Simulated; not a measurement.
# Tl4NdGeLi2, r2SCAN: a self-consistent calculation at fixed positions

Program: an electronic-structure code (development build), plane waves with its own PAW datasets. The cell is a known structure type with other elements put in, at an estimated volume. It was generated, and needn't be a real material.

## Input

Lengths are in Å, energies in eV and positions fractional. Keys for the starting density, mixing and convergence are left out.

```yaml
crystal:
  lattice:
    - [-3.173293, 3.173293, 4.070777]
    - [3.173293, -3.173293, 4.070777]
    - [3.173293, 3.173293, -4.070777]
  atoms:
    - { symbol: Tl, position: [0.348, 0.348, 0.398] }
    - { symbol: Tl, position: [0.652, 0.05, 0.0] }
    - { symbol: Tl, position: [0.95, 0.95, 0.602] }
    - { symbol: Tl, position: [0.05, 0.652, 0.0] }
    - { symbol: Nd, position: [0.5, 0.5, 0.0] }
    - { symbol: Ge, position: [0.0, 0.0, 0.0] }
    - { symbol: Li, position: [0.75, 0.25, 0.5] }
    - { symbol: Li, position: [0.25, 0.75, 0.5] }
kpoints:
  mp_grid: { grid: [4, 4, 4], shift: [0.5, 0.5, 0.5] }
magnetization:
  spin_polarized: false
scf:
  occupations: { method: fermi_dirac }
  lower_state_search: standard
hamiltonian:
  pseudopotentials: { kind: paw }
  xc: r2scan
basis:
  ecutwfc: 500
```

## Result

- Free energy: -57880.7671 eV per cell, -7235.0959 eV per atom (its zero depends on the PAW datasets)
- Energy extrapolated to zero smearing: -57880.5415 eV per cell
- Valence electrons: 86
- k-points at the start of the run: 32 (the crystal's symmetry wasn't imposed)
- Spin: not polarised

Electrons near each atom are the smooth valence density's integral over a sphere (radii in Å: Tl 1.40, Nd 1.40, Ge 1.40, Li 1.40). The spheres may overlap, only waves up to 11 Å⁻¹ are summed, and the values aren't ionic charges.

| Atom | Electrons |
|---|---|
| Tl 1 | 11.77 |
| Tl 2 | 11.77 |
| Tl 3 | 11.77 |
| Tl 4 | 11.77 |
| Nd 5 | 11.62 |
| Ge 6 | 14.67 |
| Li 7 | 3.27 |
| Li 8 | 3.27 |

Long-wave Fourier components of the smooth valence density, as its integral over the cell times exp(-iG·r), in electrons:

| h k l | d, Å | Re | Im |
|---|---|---|---|
| 0 1 0 | 5.005 | 9.31 | 0.00 |
| 0 1 -1 | 5.005 | 9.31 | 0.00 |
| 1 0 0 | 5.005 | 9.31 | 0.00 |
| 1 0 -1 | 5.005 | 9.31 | 0.00 |
| 0 0 1 | 4.488 | 20.4 | 0.00 |
| 1 -1 0 | 4.488 | 20.4 | 0.00 |
| 1 1 -1 | 4.071 | 4.90 | 0.00 |
| 1 -1 1 | 3.173 | -2.72 | 0.00 |
| 1 -1 -1 | 3.173 | -2.73 | 0.00 |
| 0 2 -1 | 3.015 | 19.2 | -23.9 |
| 1 1 0 | 3.015 | 19.2 | 23.9 |
| 1 1 -2 | 3.015 | 19.2 | 23.9 |
| 2 0 -1 | 3.015 | 19.2 | -23.9 |
| 0 1 1 | 2.680 | -0.10 | 10.9 |

This state isn't known to be the ground state.
